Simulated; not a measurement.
# Mo2Pt4Si6B, r2SCAN: a self-consistent calculation at fixed positions

Program: an electronic-structure code (development build), plane waves with its own PAW datasets. The cell is a crystal's, with a point defect. It was generated, and needn't be a real material.

## Input

Lengths are in Å, energies in eV and positions fractional. Keys for the starting density, mixing and convergence are left out.

```yaml
crystal:
  lattice:
    - [3.597832, -0.011708, -0.026328]
    - [-0.030748, 9.700887, 0.025822]
    - [-0.041426, 0.01547, 5.770796]
  atoms:
    - { symbol: Mo, position: [0.999622, 0.607095, 0.002659] }
    - { symbol: Mo, position: [0.99473, 0.395948, 0.498535] }
    - { symbol: Pt, position: [0.493888, 0.02796, 0.004409] }
    - { symbol: Pt, position: [0.521698, 0.971193, 0.511623] }
    - { symbol: Pt, position: [0.012749, 0.288, 0.999453] }
    - { symbol: Pt, position: [0.994989, 0.714514, 0.499624] }
    - { symbol: Si, position: [0.490127, 0.223424, 0.69347] }
    - { symbol: Si, position: [0.484598, 0.785782, 0.181287] }
    - { symbol: Si, position: [0.485807, 0.434556, 0.176786] }
    - { symbol: Si, position: [0.506194, 0.566302, 0.663564] }
    - { symbol: Si, position: [0.993737, 0.133838, 0.342463] }
    - { symbol: Si, position: [0.0073, 0.867002, 0.839608] }
    - { symbol: B, position: [0.966267, 0.087643, 0.73401] }
kpoints:
  mp_grid: { grid: [5, 2, 3], shift: [0.5, 0.0, 0.0] }
magnetization:
  spin_polarized: false
scf:
  occupations: { method: fermi_dirac }
  lower_state_search: "off"
hamiltonian:
  pseudopotentials: { kind: paw }
  xc: r2scan
basis:
  ecutwfc: 500
```

## Result

- Free energy: -64076.0335 eV per cell, -4928.9257 eV per atom (its zero depends on the PAW datasets)
- Energy extrapolated to zero smearing: -64075.9513 eV per cell
- Valence electrons: 127
- k-points at the start of the run: 16
- Spin: not polarised

Electrons near each atom are the smooth valence density's integral over a sphere (radii in Å: Mo 1.40, Pt 1.40, Si 1.40, B 1.15). The spheres may overlap, only waves up to 11 Å⁻¹ are summed, and the values aren't ionic charges.

| Atom | Electrons |
|---|---|
| Mo 1 | 12.56 |
| Mo 2 | 12.64 |
| Pt 3 | 17.15 |
| Pt 4 | 17.11 |
| Pt 5 | 17.17 |
| Pt 6 | 17.12 |
| Si 7 | 3.63 |
| Si 8 | 3.37 |
| Si 9 | 3.55 |
| Si 10 | 3.52 |
| Si 11 | 3.43 |
| Si 12 | 3.55 |
| B 13 | 2.81 |

Long-wave Fourier components of the smooth valence density, as its integral over the cell times exp(-iG·r), in electrons:

| h k l | d, Å | Re | Im |
|---|---|---|---|
| 0 1 0 | 9.701 | 7.03 | -1.10 |
| 0 0 1 | 5.770 | -0.30 | 2.73 |
| 0 1 1 | 4.971 | 0.65 | -14.7 |
| 0 1 -1 | 4.948 | -0.66 | -20.1 |
| 0 2 0 | 4.850 | 5.79 | -1.20 |
| 0 2 1 | 3.723 | 1.24 | -10.9 |
| 0 2 -1 | 3.703 | -1.86 | -13.0 |
| 1 0 0 | 3.598 | 16.7 | 0.95 |
| 1 -1 0 | 3.380 | -36.1 | 1.99 |
| 1 1 0 | 3.366 | -38.5 | 0.76 |
| 0 3 0 | 3.233 | 37.3 | -1.67 |
| 1 0 -1 | 3.073 | 0.15 | -4.30 |
| 1 0 1 | 3.033 | -0.84 | -2.95 |
| 1 -1 -1 | 2.936 | -1.08 | 5.02 |

This state isn't known to be the ground state.
